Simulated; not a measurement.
# ClBi2O4Yb, PBE: a self-consistent calculation at fixed positions

Program: an electronic-structure code (development build), plane waves with its own PAW datasets. The cell is disordered. It was generated, and needn't be a real material.

## Input

Lengths are in Å, energies in eV and positions fractional. Keys for the starting density, mixing and convergence are left out.

```yaml
crystal:
  lattice:
    - [4.470178, -0.038, -1.348181]
    - [-0.118438, 5.352945, -0.6209]
    - [0.139019, 0.501699, 5.647184]
  atoms:
    - { symbol: Cl, position: [0.013754, 0.532878, 0.702741] }
    - { symbol: Bi, position: [0.733344, 0.028748, 0.36032] }
    - { symbol: Bi, position: [0.945929, 0.545033, 0.215419] }
    - { symbol: O, position: [0.45165, 0.646007, 0.957806] }
    - { symbol: O, position: [0.439037, 0.392949, 0.254217] }
    - { symbol: O, position: [0.561221, 0.660611, 0.655023] }
    - { symbol: O, position: [0.565212, 0.309503, 0.914637] }
    - { symbol: Yb, position: [0.085396, 0.039238, 0.935103] }
kpoints:
  mp_grid: { grid: [4, 4, 4], shift: [0.0, 0.5, 0.0] }
magnetization:
  spin_polarized: false
scf:
  occupations: { method: fermi_dirac }
  lower_state_search: "off"
hamiltonian:
  pseudopotentials: { kind: paw }
  xc: pbe
basis:
  ecutwfc: 420
```

## Result

- Free energy: -41926.1077 eV per cell, -5240.7635 eV per atom (its zero depends on the PAW datasets)
- Energy extrapolated to zero smearing: -41925.9715 eV per cell
- Valence electrons: 85
- k-points at the start of the run: 32
- Spin: not polarised

Electrons near each atom are the smooth valence density's integral over a sphere (radii in Å: Cl 1.28, Bi 1.40, O 0.95, Yb 1.40). The spheres may overlap, only waves up to 11 Å⁻¹ are summed, and the values aren't ionic charges.

| Atom | Electrons |
|---|---|
| Cl 1 | 6.22 |
| Bi 2 | 12.79 |
| Bi 3 | 12.73 |
| O 4 | 5.37 |
| O 5 | 5.46 |
| O 6 | 5.29 |
| O 7 | 5.39 |
| Yb 8 | 21.93 |

Long-wave Fourier components of the smooth valence density, as its integral over the cell times exp(-iG·r), in electrons:

| h k l | d, Å | Re | Im |
|---|---|---|---|
| 0 0 1 | 5.467 | 19.1 | -3.92 |
| 0 1 0 | 5.388 | 2.42 | -2.39 |
| 1 0 0 | 4.503 | 11.3 | 4.45 |
| 1 0 -1 | 4.040 | -0.68 | -14.8 |
| 0 1 -1 | 3.891 | 9.87 | -9.82 |
| 0 1 1 | 3.786 | 3.86 | -0.58 |
| 1 -1 0 | 3.461 | 12.9 | -1.01 |
| 1 1 0 | 3.450 | 10.8 | -2.59 |
| 1 1 -1 | 3.259 | -0.70 | -24.4 |
| 1 -1 -1 | 3.206 | 13.6 | -22.1 |
| 1 0 1 | 3.096 | 18.0 | -13.1 |
| 0 0 2 | 2.733 | 0.29 | 15.5 |
| 1 -1 1 | 2.705 | 14.9 | -1.25 |
| 0 2 0 | 2.694 | 23.5 | -15.2 |

This state isn't known to be the ground state.
